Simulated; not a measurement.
# NbO3K, a composed functional: a self-consistent calculation at fixed positions

Program: an electronic-structure code (development build), plane waves with its own PAW datasets. The cell is strained, with displaced atoms. It was generated, and needn't be a real material.

## Input

Lengths are in Å, energies in eV and positions fractional. Keys for the starting density, mixing and convergence are left out.

```yaml
crystal:
  lattice:
    - [4.009054, -0.01999, 0.019426]
    - [-0.01999, 3.958356, 0.007902]
    - [0.019752, 0.008034, 4.079398]
  atoms:
    - { symbol: Nb, position: [0.494993, 0.496725, 0.496527], spin: 1.0 }
    - { symbol: O, position: [0.503254, 0.5099, 0.037052] }
    - { symbol: K, position: [0.978161, 0.973372, 0.029588] }
    - { symbol: O, position: [0.496867, 0.990123, 0.553543] }
    - { symbol: O, position: [0.01588, 0.489688, 0.520257] }
kpoints:
  mp_grid: { grid: [3, 3, 3], shift: [0, 0, 0] }
magnetization:
  spin_polarized: true
scf:
  occupations: { method: gaussian, width: 0.1003 }
hamiltonian:
  pseudopotentials: { kind: paw }
  xc:
    exchange: pbe
    correlation: pbe
    exx: { coeff: 0.498, omega: 0.16 }
basis:
  ecutwfc: 420
```

## Result

The hybrid ran on the mesh above. Its free energy and density were then corrected to a 5×5×5 mesh, by adding the change that a PBE run showed between the two meshes.

- Free energy: -7802.5331 eV per cell, -1560.5066 eV per atom (its zero depends on the PAW datasets)
- Valence electrons: 40
- k-points at the start of the run: 14
- Spin: collinear, with every site's spin moment under 0.01 μB

Electrons near each atom are the smooth valence density's integral over a sphere (radii in Å: Nb 1.40, O 0.95, K 1.40). The spheres may overlap, only waves up to 11 Å⁻¹ are summed, and the values aren't ionic charges.

| Atom | Electrons |
|---|---|
| Nb 1 | 11.82 |
| O 2 | 5.82 |
| K 3 | 7.92 |
| O 4 | 5.84 |
| O 5 | 5.83 |

Long-wave Fourier components of the smooth valence density, as the integral over the cell of the density times exp(-iG·r), in electrons:

| h k l | d, Å | Re | Im |
|---|---|---|---|
| 0 0 1 | 4.079 | -7.29 | -0.20 |
| 1 0 0 | 4.009 | -7.36 | 0.05 |
| 0 1 0 | 3.958 | -7.30 | 1.19 |
| 1 0 1 | 2.873 | 6.61 | 0.90 |
| 0 1 1 | 2.846 | 6.85 | 2.42 |
| 1 0 -1 | 2.845 | 6.08 | 2.05 |
| 0 1 -1 | 2.835 | 6.50 | -0.03 |
| 1 -1 0 | 2.831 | 6.50 | 1.05 |
| 1 1 0 | 2.803 | 6.13 | 1.19 |
| 1 -1 1 | 2.330 | 9.55 | -4.16 |
| 1 -1 -1 | 2.321 | 9.75 | 2.57 |
| 1 1 1 | 2.320 | 9.71 | -2.61 |
| 1 1 -1 | 2.300 | 9.18 | 3.99 |
| 0 0 2 | 2.040 | 15.0 | -5.16 |

This state isn't known to be the ground state.
